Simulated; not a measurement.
# F6NaBiCs2, revPBE: a self-consistent calculation at fixed positions

Program: an electronic-structure code (development build), plane waves with its own PAW datasets. The cell is strained, with displaced atoms. It was generated, and needn't be a real material.

## Input

Lengths are in Å, energies in eV and positions fractional. Keys for the starting density, mixing and convergence are left out.

```yaml
crystal:
  lattice:
    - [-0.013459, 4.475301, 4.491709]
    - [4.496149, -0.013529, 4.491779]
    - [4.481088, 4.46031, 0.001531]
  atoms:
    - { symbol: F, position: [0.761678, 0.234391, 0.223602] }
    - { symbol: F, position: [0.216665, 0.747775, 0.256594] }
    - { symbol: F, position: [0.228377, 0.75955, 0.749207] }
    - { symbol: F, position: [0.749436, 0.238799, 0.779308] }
    - { symbol: F, position: [0.230756, 0.261568, 0.753173] }
    - { symbol: F, position: [0.774563, 0.760497, 0.231152] }
    - { symbol: Na, position: [0.511487, 0.509859, 0.505306] }
    - { symbol: Bi, position: [0.990342, 0.017681, 0.002075] }
    - { symbol: Cs, position: [0.261262, 0.239273, 0.238393] }
    - { symbol: Cs, position: [0.749447, 0.736724, 0.759201] }
kpoints:
  mp_grid: { grid: [4, 4, 4], shift: [0.0, 0.5, 0.5] }
magnetization:
  spin_polarized: false
scf:
  occupations: { method: fermi_dirac }
  lower_state_search: "off"
hamiltonian:
  pseudopotentials: { kind: paw }
  xc: revpbe
basis:
  ecutwfc: 420
```

## Result

- Free energy: -30118.4734 eV per cell, -3011.8473 eV per atom (its zero depends on the PAW datasets)
- Energy extrapolated to zero smearing: -30118.4734 eV per cell
- Valence electrons: 84
- k-points at the start of the run: 32
- Spin: not polarised

Electrons near each atom are the smooth valence density's integral over a sphere (radii in Å: F 0.96, Na 1.40, Bi 1.40, Cs 1.40). The spheres may overlap, only waves up to 11 Å⁻¹ are summed, and the values aren't ionic charges.

| Atom | Electrons |
|---|---|
| F 1 | 6.79 |
| F 2 | 6.73 |
| F 3 | 6.72 |
| F 4 | 6.76 |
| F 5 | 6.73 |
| F 6 | 6.74 |
| Na 7 | 8.35 |
| Bi 8 | 13.11 |
| Cs 9 | 6.73 |
| Cs 10 | 6.73 |

Long-wave Fourier components of the smooth valence density, as its integral over the cell times exp(-iG·r), in electrons:

| h k l | d, Å | Re | Im |
|---|---|---|---|
| 0 1 0 | 5.192 | 4.86 | -0.64 |
| 1 0 0 | 5.192 | 7.75 | 1.25 |
| 1 1 1 | 5.171 | 6.97 | 0.73 |
| 0 0 1 | 5.169 | 7.31 | 0.25 |
| 0 1 1 | 4.495 | 20.6 | -5.38 |
| 1 1 0 | 4.491 | 20.4 | 1.64 |
| 1 0 1 | 4.474 | 20.5 | 1.97 |
| 1 -1 0 | 3.181 | 10.5 | 0.31 |
| 1 2 1 | 3.178 | 10.3 | -1.80 |
| 1 0 -1 | 3.177 | 10.6 | 3.87 |
| 2 1 1 | 3.170 | 10.7 | -0.63 |
| 0 1 -1 | 3.169 | 10.6 | -1.73 |
| 1 1 2 | 3.161 | 10.8 | -3.08 |
| 0 2 1 | 2.714 | -3.05 | -0.90 |

This state isn't known to be the ground state.
